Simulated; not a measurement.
# Th2C4, PBE: a self-consistent calculation at fixed positions

Program: an electronic-structure code (development build), plane waves with its own PAW datasets. The cell is strained, with displaced atoms. It was generated, and needn't be a real material.

## Input

Lengths are in Å, energies in eV and positions fractional. Keys for the starting density, mixing and convergence are left out.

```yaml
crystal:
  lattice:
    - [3.345582, 2.188627, -0.076021]
    - [3.286078, -2.096984, -0.051741]
    - [1.736253, 0.058722, -6.259248]
  atoms:
    - { symbol: Th, position: [0.209492, 0.815872, 0.744383] }
    - { symbol: Th, position: [0.853919, 0.126729, 0.251452] }
    - { symbol: C, position: [0.416478, 0.148933, 0.918002] }
    - { symbol: C, position: [0.831969, 0.561522, 0.579774] }
    - { symbol: C, position: [0.549293, 0.841069, 0.109818] }
    - { symbol: C, position: [0.15796, 0.440149, 0.397364] }
kpoints:
  mp_grid: { grid: [5, 5, 3], shift: [0.0, 0.5, 0.5] }
magnetization:
  spin_polarized: false
scf:
  occupations: { method: fermi_dirac }
  lower_state_search: "off"
hamiltonian:
  pseudopotentials: { kind: paw }
  xc: pbe
basis:
  ecutwfc: 420
```

## Result

- Free energy: -27469.7737 eV per cell, -4578.2956 eV per atom (its zero depends on the PAW datasets)
- Energy extrapolated to zero smearing: -27469.7236 eV per cell
- Valence electrons: 40
- k-points at the start of the run: 38
- Spin: not polarised

Electrons near each atom are the smooth valence density's integral over a sphere (radii in Å: Th 1.40, C 1.06). The spheres may overlap, only waves up to 11 Å⁻¹ are summed, and the values aren't ionic charges.

| Atom | Electrons |
|---|---|
| Th 1 | 8.72 |
| Th 2 | 8.75 |
| C 3 | 3.92 |
| C 4 | 3.96 |
| C 5 | 3.90 |
| C 6 | 3.93 |

Long-wave Fourier components of the smooth valence density, as the integral over the cell of the density times exp(-iG·r), in electrons:

| h k l | d, Å | Re | Im |
|---|---|---|---|
| 0 0 1 | 6.224 | -0.53 | -0.96 |
| 1 0 0 | 3.592 | 2.25 | -1.36 |
| 0 1 0 | 3.514 | 3.57 | 1.14 |
| 1 0 1 | 3.369 | 0.95 | -2.19 |
| 0 1 1 | 3.276 | 0.21 | -1.60 |
| 1 1 1 | 3.228 | 1.08 | 0.25 |
| 1 1 0 | 3.177 | 0.19 | -0.88 |
| 0 0 2 | 3.112 | -4.86 | -0.22 |
| 1 0 -1 | 2.904 | -10.5 | 0.51 |
| 0 1 -1 | 2.882 | 9.99 | 0.60 |
| 1 1 2 | 2.630 | -12.4 | -0.54 |
| 1 0 2 | 2.580 | 1.66 | 1.11 |
| 1 1 -1 | 2.550 | -1.08 | -0.36 |
| 0 1 2 | 2.524 | 1.04 | -1.07 |

This state isn't known to be the ground state.
